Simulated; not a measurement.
# La6I6Ru2, r2SCAN: a self-consistent calculation at fixed positions

Program: an electronic-structure code (development build), plane waves with its own PAW datasets. The cell is strained, with displaced atoms. It was generated, and needn't be a real material.

## Input

Lengths are in Å, energies in eV and positions fractional. Keys for the starting density, mixing and convergence are left out.

```yaml
crystal:
  lattice:
    - [9.34067436, 0.04662901, 0.02502508]
    - [0.02169449, 4.43079961, -0.03305604]
    - [-0.71185369, -0.09857713, 12.7070543]
  atoms:
    - { symbol: La, position: [0.10546077, 0.23810756, 0.89149757] }
    - { symbol: La, position: [0.904294, 0.76096842, 0.1075218] }
    - { symbol: La, position: [0.11355724, 0.26940102, 0.33627688] }
    - { symbol: La, position: [0.87753678, 0.74578865, 0.66604073] }
    - { symbol: La, position: [0.32670896, 0.7539671, 0.11749006] }
    - { symbol: La, position: [0.67753945, 0.24291411, 0.88457003] }
    - { symbol: I, position: [0.39985681, 0.73485559, 0.86872537] }
    - { symbol: I, position: [0.61794845, 0.26252615, 0.13470269] }
    - { symbol: I, position: [0.38263923, 0.7622146, 0.37790939] }
    - { symbol: I, position: [0.63130505, 0.25602698, 0.61268891] }
    - { symbol: I, position: [0.13291136, 0.24037603, 0.62164943] }
    - { symbol: I, position: [0.86347909, 0.7365693, 0.37143396] }
    - { symbol: Ru, position: [0.11496543, 0.25294318, 0.12646779] }
    - { symbol: Ru, position: [0.88636656, 0.725718, 0.86564053] }
kpoints:
  mp_grid: { grid: [2, 4, 2], shift: [0.0, 0.0, 0.5] }
magnetization:
  spin_polarized: false
scf:
  occupations: { method: cold, width: 0.0514 }
  lower_state_search: "off"
hamiltonian:
  pseudopotentials: { kind: paw }
  xc: r2scan
basis:
  ecutwfc: 500
```

## Result

- Free energy: -94555.3340 eV per cell, -6753.9524 eV per atom (its zero depends on the PAW datasets)
- Energy extrapolated to zero smearing: -94555.3340 eV per cell
- Valence electrons: 200
- k-points at the start of the run: 8
- Spin: not polarised

Electrons near each atom are the smooth valence density's integral over a sphere (radii in Å: La 1.40, I 1.40, Ru 1.40). The spheres may overlap, only waves up to 11 Å⁻¹ are summed, and the values aren't ionic charges.

| Atom | Electrons |
|---|---|
| La 1 | 8.20 |
| La 2 | 8.22 |
| La 3 | 8.25 |
| La 4 | 8.34 |
| La 5 | 8.20 |
| La 6 | 8.20 |
| I 7 | 15.16 |
| I 8 | 15.16 |
| I 9 | 15.13 |
| I 10 | 15.14 |
| I 11 | 15.15 |
| I 12 | 15.16 |
| Ru 13 | 15.27 |
| Ru 14 | 15.32 |

Long-wave Fourier components of the smooth valence density, as its integral over the cell times exp(-iG·r), in electrons:

| h k l | d, Å | Re | Im |
|---|---|---|---|
| 0 0 1 | 12.708 | 16.6 | -0.91 |
| 1 0 0 | 9.327 | 17.9 | 2.55 |
| 1 0 -1 | 7.717 | 12.4 | -1.50 |
| 1 0 1 | 7.335 | -12.8 | -0.34 |
| 0 0 2 | 6.354 | -4.86 | 0.19 |
| 1 0 -2 | 5.386 | -7.13 | 0.84 |
| 1 0 2 | 5.126 | -2.27 | -3.18 |
| 2 0 0 | 4.664 | 2.96 | -0.64 |
| 2 0 -1 | 4.455 | 2.48 | 0.33 |
| 0 1 0 | 4.430 | -3.86 | -0.14 |
| 2 0 1 | 4.305 | 6.70 | 0.27 |
| 0 0 3 | 4.236 | -6.96 | 1.61 |
| 0 1 -1 | 4.203 | -5.07 | 1.08 |
| 0 1 1 | 4.164 | 1.89 | 0.14 |

This state isn't known to be the ground state.
